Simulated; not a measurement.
# Sn2Pt, RPBE: a self-consistent calculation at fixed positions

Program: an electronic-structure code (development build), plane waves with its own PAW datasets. The cell matches entry 1539835 of the Crystallography Open Database, at 1.026 times its volume per atom.

## Input

Lengths are in Å, energies in eV and positions fractional. Keys for the starting density, mixing and convergence are left out.

```yaml
crystal:
  lattice:
    - [0.0, 3.24701015, 3.24701015]
    - [3.24701015, 0.0, 3.24701015]
    - [3.24701015, 3.24701015, 0.0]
  atoms:
    - { symbol: Sn, position: [0.25, 0.25, 0.25] }
    - { symbol: Sn, position: [0.75, 0.75, 0.75] }
    - { symbol: Pt, position: [0.0, 0.0, 0.0] }
kpoints:
  mp_grid: { grid: [5, 5, 5], shift: [0.0, 0.0, 0.0] }
magnetization:
  spin_polarized: false
scf:
  occupations: { method: fermi_dirac }
  lower_state_search: "off"
hamiltonian:
  pseudopotentials: { kind: paw }
  xc: rpbe
basis:
  ecutwfc: 420
```

## Result

- Free energy: -24603.5906 eV per cell, -8201.1969 eV per atom (its zero depends on the PAW datasets)
- Energy extrapolated to zero smearing: -24603.5682 eV per cell
- Valence electrons: 46
- k-points at the start of the run: 10
- Spin: not polarised

Electrons near each atom are the smooth valence density's integral over a sphere (radii in Å: Sn 1.40, Pt 1.40). The spheres may overlap, only waves up to 11 Å⁻¹ are summed, and the values aren't ionic charges.

| Atom | Electrons |
|---|---|
| Sn 1 | 12.25 |
| Sn 2 | 12.25 |
| Pt 3 | 17.08 |

Long-wave Fourier components of the smooth valence density, as its integral over the cell times exp(-iG·r), in electrons:

| h k l | d, Å | Re | Im |
|---|---|---|---|
| 0 0 1 | 3.749 | 13.0 | 0.00 |
| 0 1 0 | 3.749 | 13.0 | 0.00 |
| 1 0 0 | 3.749 | 13.0 | 0.00 |
| 1 1 1 | 3.749 | 13.0 | 0.00 |
| 0 1 1 | 3.247 | -5.72 | 0.00 |
| 1 0 1 | 3.247 | -5.72 | 0.00 |
| 1 1 0 | 3.247 | -5.72 | 0.00 |
| 0 1 -1 | 2.296 | 20.3 | 0.00 |
| 1 0 -1 | 2.296 | 20.3 | 0.00 |
| 1 1 2 | 2.296 | 20.3 | 0.00 |
| 1 2 1 | 2.296 | 20.3 | 0.00 |
| 1 -1 0 | 2.296 | 20.3 | 0.00 |
| 2 1 1 | 2.296 | 20.3 | 0.00 |
| 0 1 2 | 1.958 | 6.02 | 0.00 |

This state isn't known to be the ground state.
